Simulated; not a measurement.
# Hf4Au2, PBE: a self-consistent calculation at fixed positions

Program: an electronic-structure code (development build), plane waves with its own PAW datasets. The cell is a crystal's, with a point defect. It was generated, and needn't be a real material.

## Input

Lengths are in Å, energies in eV and positions fractional. Keys for the starting density, mixing and convergence are left out.

```yaml
crystal:
  lattice:
    - [-1.493029, 1.748384, 5.856475]
    - [3.265898, -0.013022, 0.08153]
    - [-0.026044, 6.705829, 0.072845]
  atoms:
    - { symbol: Hf, position: [0.692064, 0.350501, 0.345745] }
    - { symbol: Au, position: [0.675725, 0.328548, 0.811431] }
    - { symbol: Hf, position: [0.304054, 0.640583, 0.170026] }
    - { symbol: Hf, position: [0.301528, 0.638954, 0.672506] }
    - { symbol: Hf, position: [0.991867, 0.97047, 0.00406] }
    - { symbol: Au, position: [0.996465, 0.044383, 0.514764] }
kpoints:
  mp_grid: { grid: [3, 6, 3], shift: [0.5, 0.0, 0.0] }
magnetization:
  spin_polarized: false
scf:
  occupations: { method: fermi_dirac }
  lower_state_search: "off"
hamiltonian:
  pseudopotentials: { kind: paw }
  xc: pbe
basis:
  ecutwfc: 420
```

## Result

- Free energy: -89184.7501 eV per cell, -14864.1250 eV per atom (its zero depends on the PAW datasets)
- Energy extrapolated to zero smearing: -89184.6436 eV per cell
- Valence electrons: 142
- k-points at the start of the run: 28
- Spin: not polarised

Electrons near each atom are the smooth valence density's integral over a sphere (radii in Å: Hf 1.40, Au 1.40). The spheres may overlap, only waves up to 11 Å⁻¹ are summed, and the values aren't ionic charges.

| Atom | Electrons |
|---|---|
| Hf 1 | 23.94 |
| Au 2 | 17.81 |
| Hf 3 | 23.87 |
| Hf 4 | 23.94 |
| Hf 5 | 24.10 |
| Au 6 | 17.96 |

Long-wave Fourier components of the smooth valence density, as its integral over the cell times exp(-iG·r), in electrons:

| h k l | d, Å | Re | Im |
|---|---|---|---|
| 0 0 1 | 6.409 | 0.06 | -2.49 |
| 1 0 0 | 5.872 | 8.96 | -5.64 |
| 1 0 1 | 5.150 | 12.1 | -4.86 |
| 1 0 -1 | 3.808 | 3.44 | -6.31 |
| 1 0 2 | 3.243 | -9.01 | 2.60 |
| 0 0 2 | 3.205 | -4.98 | -7.90 |
| 0 1 0 | 3.185 | -9.87 | 2.22 |
| 1 -1 0 | 3.104 | -5.84 | 6.71 |
| 2 0 1 | 3.028 | 9.85 | 8.97 |
| 2 0 0 | 2.936 | -18.1 | 2.57 |
| 0 1 1 | 2.921 | 7.76 | 14.1 |
| 1 -1 1 | 2.908 | 5.18 | 1.08 |
| 0 1 -1 | 2.788 | 10.9 | 6.57 |
| 1 -1 -1 | 2.691 | 11.9 | -2.73 |

This state isn't known to be the ground state.
